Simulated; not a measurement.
# Ag2S6Hg2As2, PBE: a self-consistent calculation at fixed positions

Program: an electronic-structure code (development build), plane waves with its own PAW datasets. The cell is a crystal's, with a point defect. It was generated, and needn't be a real material. It carries a charge of +1 e.

## Input

Lengths are in Å, energies in eV and positions fractional. Keys for the starting density, mixing and convergence are left out.

```yaml
crystal:
  lattice:
    - [-7.749126, 0.17915, 0.096763]
    - [-1.322145, -5.657517, 3.032001]
    - [-1.583617, 5.768324, 3.117151]
  atoms:
    - { symbol: Ag, position: [0.746809, 0.974793, 0.015183] }
    - { symbol: Ag, position: [0.228606, 0.050332, 0.986671] }
    - { symbol: S, position: [0.188512, 0.719747, 0.342292] }
    - { symbol: Hg, position: [0.698444, 0.365207, 0.724551] }
    - { symbol: As, position: [0.715855, 0.63782, 0.365264] }
    - { symbol: As, position: [0.203293, 0.391214, 0.700564] }
    - { symbol: S, position: [0.569408, 0.441816, 0.450323] }
    - { symbol: Hg, position: [0.088986, 0.427336, 0.414969] }
    - { symbol: S, position: [0.010112, 0.180615, 0.739993] }
    - { symbol: S, position: [0.539853, 0.760481, 0.179559] }
    - { symbol: S, position: [0.569881, 0.020756, 0.750866] }
    - { symbol: S, position: [0.051233, 0.783376, 0.038196] }
kpoints:
  mp_grid: { grid: [3, 4, 4], shift: [0.0, 0.0, 0.5] }
magnetization:
  spin_polarized: false
scf:
  occupations: { method: gaussian, width: 0.0648 }
  lower_state_search: "off"
hamiltonian:
  pseudopotentials: { kind: paw }
  xc: pbe
total_charge: 1
basis:
  ecutwfc: 420
```

## Result

- Free energy: -57938.1283 eV per cell, -4828.1774 eV per atom (its zero depends on the PAW datasets)
- Energy extrapolated to zero smearing: -57938.1208 eV per cell
- Valence electrons: 143
- k-points at the start of the run: 24
- Spin: not polarised

Electrons near each atom are the smooth valence density's integral over a sphere (radii in Å: Ag 1.40, S 1.32, Hg 1.40, As 1.40). The spheres may overlap, only waves up to 11 Å⁻¹ are summed, and the values aren't ionic charges.

| Atom | Electrons |
|---|---|
| Ag 1 | 17.90 |
| Ag 2 | 18.01 |
| S 3 | 5.02 |
| Hg 4 | 18.53 |
| As 5 | 14.25 |
| As 6 | 14.12 |
| S 7 | 5.47 |
| Hg 8 | 18.75 |
| S 9 | 5.20 |
| S 10 | 5.14 |
| S 11 | 5.24 |
| S 12 | 5.24 |

Long-wave Fourier components of the smooth valence density, as the integral over the cell of the density times exp(-iG·r), in electrons:

| h k l | d, Å | Re | Im |
|---|---|---|---|
| 1 0 0 | 6.962 | 10.2 | 6.90 |
| 0 1 -1 | 5.708 | 23.3 | 6.47 |
| 1 0 1 | 5.488 | -4.24 | -3.29 |
| 0 0 1 | 5.420 | 2.36 | 9.23 |
| 0 1 0 | 5.357 | -10.2 | -13.9 |
| 1 1 0 | 5.286 | -18.5 | -7.82 |
| 1 -1 1 | 4.492 | 12.4 | -13.8 |
| 1 1 -1 | 4.340 | 12.5 | -8.01 |
| 2 0 1 | 3.685 | -16.0 | 2.23 |
| 1 -1 0 | 3.647 | 5.19 | 6.97 |
| 1 0 -1 | 3.624 | -4.45 | 3.61 |
| 2 1 0 | 3.581 | -17.9 | 25.3 |
| 2 0 0 | 3.481 | -40.7 | -46.7 |
| 1 1 1 | 3.399 | 5.23 | 15.9 |

This state isn't known to be the ground state.
